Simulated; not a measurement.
# Ru3B2, a composed functional: a self-consistent calculation at fixed positions

Program: an electronic-structure code (development build), plane waves with its own PAW datasets. The cell is a crystal's, with a point defect. It was generated, and needn't be a real material.

## Input

Lengths are in Å, energies in eV and positions fractional. Keys for the starting density, mixing and convergence are left out.

```yaml
crystal:
  lattice:
    - [2.600526, 4.646312, -0.13137]
    - [-2.656286, 4.678505, -0.079681]
    - [-0.028662, -0.067568, 3.061522]
  atoms:
    - { symbol: Ru, position: [0.504253, 0.492627, 0.496032] }
    - { symbol: Ru, position: [0.496353, 0.997344, 0.482542] }
    - { symbol: Ru, position: [0.018161, 0.490825, 0.508109] }
    - { symbol: B, position: [0.340805, 0.333774, 0.026203] }
    - { symbol: B, position: [0.677492, 0.664367, 0.998418] }
kpoints:
  mp_grid: { grid: [4, 4, 6], shift: [0.5, 0.0, 0.5] }
magnetization:
  spin_polarized: false
scf:
  occupations: { method: fermi_dirac }
  lower_state_search: "off"
hamiltonian:
  pseudopotentials: { kind: paw }
  xc: { exchange: { pbe: 0.33, b88: 0.67 }, correlation: vwn5 }
basis:
  ecutwfc: 420
```

## Result

- Free energy: -18135.3871 eV per cell, -3627.0774 eV per atom (its zero depends on the PAW datasets)
- Energy extrapolated to zero smearing: -18135.2544 eV per cell
- Valence electrons: 54
- k-points at the start of the run: 48
- Spin: not polarised

Electrons near each atom are the smooth valence density's integral over a sphere (radii in Å: Ru 1.40, B 1.15). The spheres may overlap, only waves up to 11 Å⁻¹ are summed, and the values aren't ionic charges.

| Atom | Electrons |
|---|---|
| Ru 1 | 15.43 |
| Ru 2 | 15.45 |
| Ru 3 | 15.51 |
| B 4 | 3.34 |
| B 5 | 3.15 |

Long-wave Fourier components of the smooth valence density, as its integral over the cell times exp(-iG·r), in electrons:

| h k l | d, Å | Re | Im |
|---|---|---|---|
| 1 1 0 | 4.659 | -14.8 | 0.60 |
| 0 1 0 | 4.603 | -14.8 | -1.13 |
| 1 0 0 | 4.553 | -14.7 | -1.28 |
| 0 0 1 | 3.059 | -26.5 | -1.09 |
| 1 2 0 | 2.689 | -6.36 | -1.16 |
| 2 1 0 | 2.659 | -6.20 | 1.79 |
| 1 -1 0 | 2.628 | -6.14 | 0.68 |
| 1 1 -1 | 2.611 | 7.09 | -0.63 |
| 1 0 -1 | 2.586 | 7.40 | -0.66 |
| 0 1 -1 | 2.553 | 7.30 | 1.74 |
| 0 1 1 | 2.542 | 6.97 | -0.30 |
| 1 1 1 | 2.506 | 7.07 | 0.10 |
| 1 0 1 | 2.494 | 6.88 | 2.54 |
| 2 2 0 | 2.329 | 21.0 | 0.14 |

This state isn't known to be the ground state.
